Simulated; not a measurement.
# LaRh3B, HSE06 with spin-orbit coupling: a self-consistent calculation at fixed positions

Program: an electronic-structure code (development build), plane waves with its own PAW datasets. The cell is a known structure type with other elements put in, then strained and with its atoms displaced. It was generated, and needn't be a real material.

## Input

Lengths are in Å, energies in eV and positions fractional. Keys for the starting density, mixing and convergence are left out.

```yaml
crystal:
  lattice:
    - [4.286197, 0.071332, 0.088174]
    - [0.071332, 4.329975, 0.010786]
    - [0.088174, 0.010786, 4.250518]
  atoms:
    - { symbol: La, position: [0.985218, 0.996295, 0.010197] }
    - { symbol: Rh, position: [0.007123, 0.514258, 0.537888] }
    - { symbol: Rh, position: [0.475763, 0.02744, 0.488281] }
    - { symbol: Rh, position: [0.490822, 0.488861, 0.992274] }
    - { symbol: B, position: [0.476029, 0.521494, 0.531481] }
kpoints:
  mp_grid: { grid: [3, 3, 3], shift: [0, 0, 0] }
magnetization:
  noncollinear: true
  spin_orbit: true
scf:
  occupations: { method: fermi_dirac }
hamiltonian:
  pseudopotentials: { kind: paw_fr }
  xc: hse06
basis:
  ecutwfc: 420
```

## Result

The hybrid ran on the mesh above. Its free energy and density were then corrected to a 4×4×4 mesh, by adding the change that a PBE run showed between the two meshes.

- Free energy: -25624.1817 eV per cell, -5124.8363 eV per atom (its zero depends on the PAW datasets)
- Valence electrons: 65
- k-points at the start of the run: 14
- Spin: spinor wavefunctions, with every site's spin moment under 0.01 μB

Electrons near each atom are the smooth valence density's integral over a sphere (radii in Å: La 1.40, Rh 1.40, B 1.15). The spheres may overlap, only waves up to 11 Å⁻¹ are summed, and the values aren't ionic charges.

| Atom | Electrons |
|---|---|
| La 1 | 8.29 |
| Rh 2 | 16.49 |
| Rh 3 | 16.44 |
| Rh 4 | 16.51 |
| B 5 | 3.27 |

Long-wave Fourier components of the smooth valence density, as its integral over the cell times exp(-iG·r), in electrons:

| h k l | d, Å | Re | Im |
|---|---|---|---|
| 0 1 0 | 4.328 | -9.13 | -1.64 |
| 1 0 0 | 4.282 | -8.87 | -3.15 |
| 0 0 1 | 4.248 | -8.60 | 2.84 |
| 1 1 0 | 3.095 | -5.48 | 3.65 |
| 1 0 1 | 3.080 | -5.24 | 4.42 |
| 0 1 1 | 3.038 | -6.01 | -4.36 |
| 0 1 -1 | 3.026 | -5.28 | 4.49 |
| 1 -1 0 | 2.995 | -4.99 | -3.37 |
| 1 0 -1 | 2.955 | -5.46 | -0.20 |
| 1 1 1 | 2.541 | 28.6 | -0.92 |
| 1 -1 1 | 2.478 | 27.6 | 2.02 |
| 1 1 -1 | 2.464 | 28.1 | 0.98 |
| 1 -1 -1 | 2.418 | 27.0 | 3.91 |
| 0 2 0 | 2.164 | 24.2 | -2.95 |

This state isn't known to be the ground state.
